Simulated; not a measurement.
# Ge4Rh4Lu4, r2SCAN: a self-consistent calculation at fixed positions

Program: an electronic-structure code (development build), plane waves with its own PAW datasets. The cell is a slab in vacuum. It was generated, and needn't be a real material.

## Input

Lengths are in Å, energies in eV and positions fractional. Keys for the starting density, mixing and convergence are left out.

```yaml
crystal:
  lattice:
    - [3.998238, 0.0, 0.0]
    - [0.214897, 6.783203, 0.0]
    - [0.0, 0.0, 23.55072118]
  atoms:
    - { symbol: Ge, position: [0.26598, 0.748403, 0.55372442] }
    - { symbol: Ge, position: [0.741591, 0.751229, 0.39356962] }
    - { symbol: Ge, position: [0.268777, 0.261597, 0.45283905] }
    - { symbol: Ge, position: [0.764406, 0.238992, 0.60596936] }
    - { symbol: Rh, position: [0.252578, 0.178981, 0.55096992] }
    - { symbol: Rh, position: [0.694022, 0.387892, 0.38676055] }
    - { symbol: Rh, position: [0.250334, 0.666864, 0.43938282] }
    - { symbol: Rh, position: [0.724093, 0.87508, 0.59033285] }
    - { symbol: Lu, position: [0.212674, 0.525407, 0.63907687] }
    - { symbol: Lu, position: [0.823594, 0.014908, 0.48450722] }
    - { symbol: Lu, position: [0.274653, 0.0173, 0.36092313] }
    - { symbol: Lu, position: [0.764546, 0.461147, 0.52817926] }
kpoints:
  mp_grid: { grid: [5, 3, 1], shift: [0.5, 0.5, 0.0] }
magnetization:
  spin_polarized: false
scf:
  occupations: { method: fermi_dirac, width: 0.1292 }
  lower_state_search: "off"
hamiltonian:
  pseudopotentials: { kind: paw }
  xc: r2scan
efield:
  axis: 3
  dipole_correction: true
  amplitude: 0.183
basis:
  ecutwfc: 500
```

## Result

- Free energy: -101849.8766 eV per cell, -8487.4897 eV per atom (its zero depends on the PAW datasets)
- Energy extrapolated to zero smearing: -101849.6539 eV per cell
- Valence electrons: 224
- k-points at the start of the run: 8
- Spin: not polarised

Electrons near each atom are the smooth valence density's integral over a sphere (radii in Å: Ge 1.40, Rh 1.40, Lu 1.40). The spheres may overlap, only waves up to 11 Å⁻¹ are summed, and the values aren't ionic charges.

| Atom | Electrons |
|---|---|
| Ge 1 | 13.54 |
| Ge 2 | 13.45 |
| Ge 3 | 13.42 |
| Ge 4 | 13.49 |
| Rh 5 | 16.68 |
| Rh 6 | 16.10 |
| Rh 7 | 16.41 |
| Rh 8 | 16.49 |
| Lu 9 | 22.88 |
| Lu 10 | 23.14 |
| Lu 11 | 22.84 |
| Lu 12 | 23.16 |

Long-wave Fourier components of the smooth valence density, as the integral over the cell of the density times exp(-iG·r), in electrons:

| h k l | d, Å | Re | Im |
|---|---|---|---|
| 0 0 1 | 23.551 | -188 | -0.49 |
| 0 0 2 | 11.775 | 101 | -1.69 |
| 0 0 3 | 7.850 | -11.4 | 7.03 |
| 0 1 0 | 6.783 | -1.22 | -6.15 |
| 0 1 1 | 6.518 | 0.85 | -14.9 |
| 0 1 -1 | 6.518 | -1.15 | 27.1 |
| 0 0 4 | 5.888 | -38.2 | -13.3 |
| 0 1 2 | 5.878 | 0.37 | 17.5 |
| 0 1 -2 | 5.878 | 6.41 | -30.1 |
| 0 1 3 | 5.133 | -0.95 | 1.25 |
| 0 1 -3 | 5.133 | -12.0 | 13.2 |
| 0 0 5 | 4.710 | 37.4 | 17.2 |
| 0 1 4 | 4.446 | 1.15 | -25.8 |
| 0 1 -4 | 4.446 | 14.2 | 7.47 |

This state isn't known to be the ground state.
